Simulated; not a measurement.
# K2S4Mo2, r2SCAN with spin-orbit coupling: a self-consistent calculation at fixed positions

Program: an electronic-structure code (development build), plane waves with its own PAW datasets. The cell is a known structure type with other elements put in, at an estimated volume. It was generated, and needn't be a real material.

## Input

Lengths are in Å, energies in eV and positions fractional. Keys for the starting density, mixing and convergence are left out.

```yaml
crystal:
  lattice:
    - [1.854495, 3.212081, 0.0]
    - [-3.70899, 4.282771, 7.659797]
    - [1.854495, 1.07069, 7.659797]
  atoms:
    - { symbol: K, position: [0.24995, 0.58335, 0.91675] }
    - { symbol: K, position: [0.74995, 0.08335, 0.41675] }
    - { symbol: S, position: [0.415, 0.195, 0.975] }
    - { symbol: S, position: [0.915, 0.695, 0.475] }
    - { symbol: Mo, position: [0.0, 0.0, 0.0], spin: 2, spin_axis: [0.23317, 0.13462, 0.96307] }
    - { symbol: Mo, position: [0.5, 0.5, 0.5], spin: -2, spin_axis: [0.23317, 0.13462, 0.96307] }
    - { symbol: S, position: [0.085, 0.305, 0.525] }
    - { symbol: S, position: [0.585, 0.805, 0.025] }
kpoints:
  mp_grid: { grid: [5, 3, 4], shift: [0.5, 0.5, 0.0] }
magnetization:
  noncollinear: true
  spin_orbit: true
scf:
  occupations: { method: fermi_dirac }
hamiltonian:
  pseudopotentials: { kind: paw_fr }
  xc: r2scan
basis:
  ecutwfc: 500
```

## Result

- Free energy: -16637.3401 eV per cell, -2079.6675 eV per atom (its zero depends on the PAW datasets)
- Energy extrapolated to zero smearing: -16637.3394 eV per cell
- Valence electrons: 70
- k-points at the start of the run: 31
- Spin: spinor wavefunctions
- Total spin moment of the cell: about (0.0, 0.0, 0.0) μB

Electrons near each atom are the smooth valence density's integral over a sphere (radii in Å: K 1.40, S 1.32, Mo 1.40). The spheres may overlap, only waves up to 11 Å⁻¹ are summed, and the values aren't ionic charges. The spin moments are the program's own, under a smooth weight round each atom that overlaps its neighbours', so an atom can show some of a neighbour's spin and they needn't add up to the total.

| Atom | Electrons | Spin moment (x, y, z), μB |
|---|---|---|
| K 1 | 7.83 | 0.00, 0.00, 0.00 |
| K 2 | 7.83 | 0.00, 0.00, 0.00 |
| S 3 | 5.49 | 0.01, 0.01, 0.04 |
| S 4 | 5.49 | -0.01, -0.01, -0.04 |
| Mo 5 | 12.53 | 0.42, 0.24, 1.74 |
| Mo 6 | 12.53 | -0.42, -0.24, -1.74 |
| S 7 | 5.49 | -0.01, -0.01, -0.04 |
| S 8 | 5.49 | 0.01, 0.01, 0.04 |

Long-wave Fourier components of the smooth valence density, as its integral over the cell times exp(-iG·r), in electrons:

| h k l | d, Å | Re | Im |
|---|---|---|---|
| 0 1 1 | 7.660 | 19.7 | 0.01 |
| 0 2 2 | 3.830 | 22.5 | -0.02 |
| 1 1 0 | 3.181 | 12.4 | 9.26 |
| 0 2 0 | 3.181 | 12.5 | -9.26 |
| 1 0 1 | 3.181 | 12.4 | -9.26 |
| 1 2 1 | 3.094 | 12.9 | -9.05 |
| 0 1 -1 | 3.094 | 12.9 | 9.05 |
| 1 -1 0 | 3.094 | 12.9 | 9.05 |
| 1 0 -1 | 2.804 | 0.91 | -8.26 |
| 0 3 1 | 2.804 | 0.96 | 8.26 |
| 1 1 2 | 2.804 | 0.91 | 8.26 |
| 0 0 2 | 2.633 | 25.4 | 7.71 |
| 1 -2 -1 | 2.633 | 25.4 | -7.71 |
| 1 3 2 | 2.633 | 25.4 | 7.71 |

This state isn't known to be the ground state.
